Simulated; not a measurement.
# Lu8In8Rh8, r2SCAN: a self-consistent calculation at fixed positions

Program: an electronic-structure code (development build), plane waves with its own PAW datasets. The cell is a slab in vacuum. It was generated, and needn't be a real material.

## Input

Lengths are in Å, energies in eV and positions fractional. Keys for the starting density, mixing and convergence are left out.

```yaml
crystal:
  lattice:
    - [6.651539, 0.0, 0.0]
    - [-0.156414, 4.004344, 0.0]
    - [0.0, 0.0, 27.522284]
  atoms:
    - { symbol: Lu, position: [0.04096, 0.133638, 0.256029] }
    - { symbol: Lu, position: [0.088335, 0.031202, 0.566577] }
    - { symbol: Lu, position: [0.466593, 0.735753, 0.101708] }
    - { symbol: Lu, position: [0.499061, 0.565802, 0.417428] }
    - { symbol: Lu, position: [0.566908, 0.156529, 0.216733] }
    - { symbol: Lu, position: [0.578719, 0.032668, 0.521952] }
    - { symbol: Lu, position: [0.954312, 0.674199, 0.048884] }
    - { symbol: Lu, position: [0.989864, 0.609614, 0.367017] }
    - { symbol: In, position: [0.153577, 0.207178, 0.137999] }
    - { symbol: In, position: [0.181816, 0.078632, 0.450406] }
    - { symbol: In, position: [0.377727, 0.609076, 0.290671] }
    - { symbol: In, position: [0.393098, 0.484749, 0.600829] }
    - { symbol: In, position: [0.642987, 0.235904, 0.018036] }
    - { symbol: In, position: [0.66333, 0.114029, 0.330385] }
    - { symbol: In, position: [0.872659, 0.675181, 0.179005] }
    - { symbol: In, position: [0.88451, 0.554478, 0.482967] }
    - { symbol: Rh, position: [0.773112, 0.220193, 0.111942] }
    - { symbol: Rh, position: [0.793259, 0.059226, 0.431857] }
    - { symbol: Rh, position: [0.770644, 0.636315, 0.271458] }
    - { symbol: Rh, position: [0.814371, 0.516688, 0.583609] }
    - { symbol: Rh, position: [0.250612, 0.182927, 0.034609] }
    - { symbol: Rh, position: [0.298434, 0.078787, 0.356959] }
    - { symbol: Rh, position: [0.265631, 0.679774, 0.196338] }
    - { symbol: Rh, position: [0.292624, 0.535557, 0.5043] }
kpoints:
  mp_grid: { grid: [3, 5, 1], shift: [0.0, 0.0, 0.0] }
magnetization:
  spin_polarized: false
scf:
  occupations: { method: fermi_dirac }
  lower_state_search: "off"
hamiltonian:
  pseudopotentials: { kind: paw }
  xc: r2scan
basis:
  ecutwfc: 500
```

## Result

- Free energy: -214177.5208 eV per cell, -8924.0634 eV per atom (its zero depends on the PAW datasets)
- Energy extrapolated to zero smearing: -214177.3231 eV per cell
- Valence electrons: 440
- k-points at the start of the run: 8
- Spin: not polarised

Electrons near each atom are the smooth valence density's integral over a sphere (radii in Å: Lu 1.40, In 1.40, Rh 1.40). The spheres may overlap, only waves up to 11 Å⁻¹ are summed, and the values aren't ionic charges.

| Atom | Electrons |
|---|---|
| Lu 1 | 22.99 |
| Lu 2 | 22.94 |
| Lu 3 | 22.87 |
| Lu 4 | 23.01 |
| Lu 5 | 22.98 |
| Lu 6 | 22.95 |
| Lu 7 | 22.89 |
| Lu 8 | 22.91 |
| In 9 | 11.73 |
| In 10 | 11.90 |
| In 11 | 11.75 |
| In 12 | 11.52 |
| In 13 | 11.56 |
| In 14 | 11.82 |
| In 15 | 11.79 |
| In 16 | 11.86 |
| Rh 17 | 16.47 |
| Rh 18 | 16.62 |
| Rh 19 | 16.64 |
| Rh 20 | 16.22 |
| Rh 21 | 16.18 |
| Rh 22 | 16.50 |
| Rh 23 | 16.50 |
| Rh 24 | 16.62 |

Long-wave Fourier components of the smooth valence density, as its integral over the cell times exp(-iG·r), in electrons:

| h k l | d, Å | Re | Im |
|---|---|---|---|
| 0 0 1 | 27.522 | -80.7 | -192 |
| 0 0 2 | 13.761 | 61.9 | -51.1 |
| 0 0 3 | 9.174 | -29.2 | -9.57 |
| 0 0 4 | 6.881 | 16.4 | -57.2 |
| 1 0 0 | 6.646 | 1.63 | 4.22 |
| 1 0 1 | 6.461 | 8.84 | 4.73 |
| 1 0 -1 | 6.461 | -2.88 | 1.71 |
| 1 0 2 | 5.985 | -4.57 | -2.99 |
| 1 0 -2 | 5.985 | -0.81 | -0.97 |
| 0 0 5 | 5.505 | 23.7 | -19.1 |
| 1 0 3 | 5.382 | 21.9 | 10.6 |
| 1 0 -3 | 5.382 | 18.8 | -10.6 |
| 1 0 4 | 4.780 | -1.45 | -17.2 |
| 1 0 -4 | 4.780 | 1.00 | 28.7 |

This state isn't known to be the ground state.
